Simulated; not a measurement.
# MgI2, PBE: a self-consistent calculation at fixed positions

Program: an electronic-structure code (development build), plane waves with its own PAW datasets. The cell matches entry 2013551 of the Crystallography Open Database, at 0.984 times its volume per atom.

## Input

Lengths are in Å, energies in eV and positions fractional. Keys for the starting density, mixing and convergence are left out.

```yaml
crystal:
  lattice:
    - [4.13169, 0.0, 0.0]
    - [-2.065845, 3.578149, 0.0]
    - [0.0, 0.0, 6.825639]
  atoms:
    - { symbol: Mg, position: [0.0, 0.0, 0.0] }
    - { symbol: I, position: [0.3333, 0.6667, 0.75763] }
    - { symbol: I, position: [0.6667, 0.3333, 0.24237] }
kpoints:
  mp_grid: { grid: [5, 5, 3], shift: [0.0, 0.0, 0.0] }
magnetization:
  spin_polarized: false
scf:
  occupations: { method: gaussian, width: 0.0168 }
  lower_state_search: "off"
hamiltonian:
  pseudopotentials: { kind: paw }
  xc: pbe
basis:
  ecutwfc: 420
```

## Result

- Free energy: -16952.7585 eV per cell, -5650.9195 eV per atom (its zero depends on the PAW datasets)
- Energy extrapolated to zero smearing: -16952.7585 eV per cell
- Valence electrons: 44
- k-points at the start of the run: 24
- Spin: not polarised

Electrons near each atom are the smooth valence density's integral over a sphere (radii in Å: Mg 1.40, I 1.40). The spheres may overlap, only waves up to 11 Å⁻¹ are summed, and the values aren't ionic charges.

| Atom | Electrons |
|---|---|
| Mg 1 | 8.83 |
| I 2 | 15.15 |
| I 3 | 15.15 |

Long-wave Fourier components of the smooth valence density, as its integral over the cell times exp(-iG·r), in electrons:

| h k l | d, Å | Re | Im |
|---|---|---|---|
| 0 0 1 | 6.826 | 10.5 | 0.00 |
| 0 1 0 | 3.578 | -4.06 | 0.00 |
| 1 0 0 | 3.578 | -4.06 | 0.00 |
| 1 -1 0 | 3.578 | -4.08 | 0.00 |
| 0 0 2 | 3.413 | -14.9 | 0.00 |
| 0 1 1 | 3.169 | -11.7 | 0.00 |
| 0 1 -1 | 3.169 | 25.0 | 0.00 |
| 1 0 1 | 3.169 | 25.0 | 0.00 |
| 1 0 -1 | 3.169 | -11.7 | 0.00 |
| 1 -1 1 | 3.169 | -11.7 | 0.00 |
| 1 -1 -1 | 3.169 | 25.0 | 0.00 |
| 0 1 2 | 2.470 | 13.3 | 0.00 |
| 0 1 -2 | 2.470 | 16.2 | 0.00 |
| 1 0 2 | 2.470 | 16.2 | 0.00 |

This state isn't known to be the ground state.
